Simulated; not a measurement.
# EuCl2, PBE +U: a self-consistent calculation at fixed positions

Program: an electronic-structure code (development build), plane waves with its own PAW datasets. The cell is a known structure type with other elements put in, at an estimated volume. It was generated, and needn't be a real material.

## Input

Lengths are in Å, energies in eV and positions fractional. Keys for the starting density, mixing and convergence are left out.

```yaml
crystal:
  lattice:
    - [0.0, 3.50919721, 3.50919721]
    - [3.50919721, 0.0, 3.50919721]
    - [3.50919721, 3.50919721, 0.0]
  atoms:
    - { symbol: Eu, position: [0.0, 0.0, 0.0], spin: -0.55 }
    - { symbol: Cl, position: [0.25, 0.25, 0.25] }
    - { symbol: Cl, position: [0.75, 0.75, 0.75] }
kpoints:
  mp_grid: { grid: [5, 5, 5], shift: [0.0, 0.0, 0.0] }
magnetization:
  spin_polarized: true
scf:
  occupations: { method: fermi_dirac }
hamiltonian:
  pseudopotentials: { kind: paw }
  xc: pbe
  hubbard:
    projectors: all-electron-ortho-atomic
    sites: [{ species: Eu, l: f, u_eff: 5.85 }]
basis:
  ecutwfc: 420
```

## Result

- Free energy: -10932.5415 eV per cell, -3644.1805 eV per atom (its zero depends on the PAW datasets)
- Valence electrons: 31
- Spin: collinear
- Total spin moment of the cell: about -7.0 μB

Electrons near each atom are the smooth valence density's integral over a sphere (radii in Å: Eu 1.40, Cl 1.28). The spheres may overlap, only waves up to 11 Å⁻¹ are summed, and the values aren't ionic charges. The spin moments are the program's own, from other spheres that don't overlap.

| Atom | Electrons | Spin moment, μB |
|---|---|---|
| Eu 1 | 14.77 | -6.91 |
| Cl 2 | 6.25 | 0.02 |
| Cl 3 | 6.25 | 0.02 |

Eigenvalues of the Hubbard occupation matrices (spin up; spin down):

- Eu 1 4f: 0.00 0.00 0.00 0.00 0.00 0.00 0.00; 1.00 1.00 1.00 1.00 1.00 1.00 1.00

Long-wave Fourier components of the smooth valence density, as the integral over the cell of the density times exp(-iG·r), in electrons:

| h k l | d, Å | Re | Im |
|---|---|---|---|
| 0 1 0 | 4.052 | 12.1 | 0.00 |
| 1 0 0 | 4.052 | 12.1 | 0.00 |
| 1 1 1 | 4.052 | 12.1 | 0.00 |
| 0 0 1 | 4.052 | 12.1 | 0.00 |
| 0 1 1 | 3.509 | 2.42 | 0.00 |
| 1 0 1 | 3.509 | 2.42 | 0.00 |
| 1 1 0 | 3.509 | 2.42 | 0.00 |
| 1 -1 0 | 2.481 | 13.3 | 0.00 |
| 0 1 -1 | 2.481 | 13.3 | 0.00 |
| 1 0 -1 | 2.481 | 13.3 | 0.00 |
| 1 1 2 | 2.481 | 13.3 | 0.00 |
| 1 2 1 | 2.481 | 13.3 | 0.00 |
| 2 1 1 | 2.481 | 13.3 | 0.00 |
| 1 2 2 | 2.116 | 6.66 | 0.00 |

This state isn't known to be the ground state.
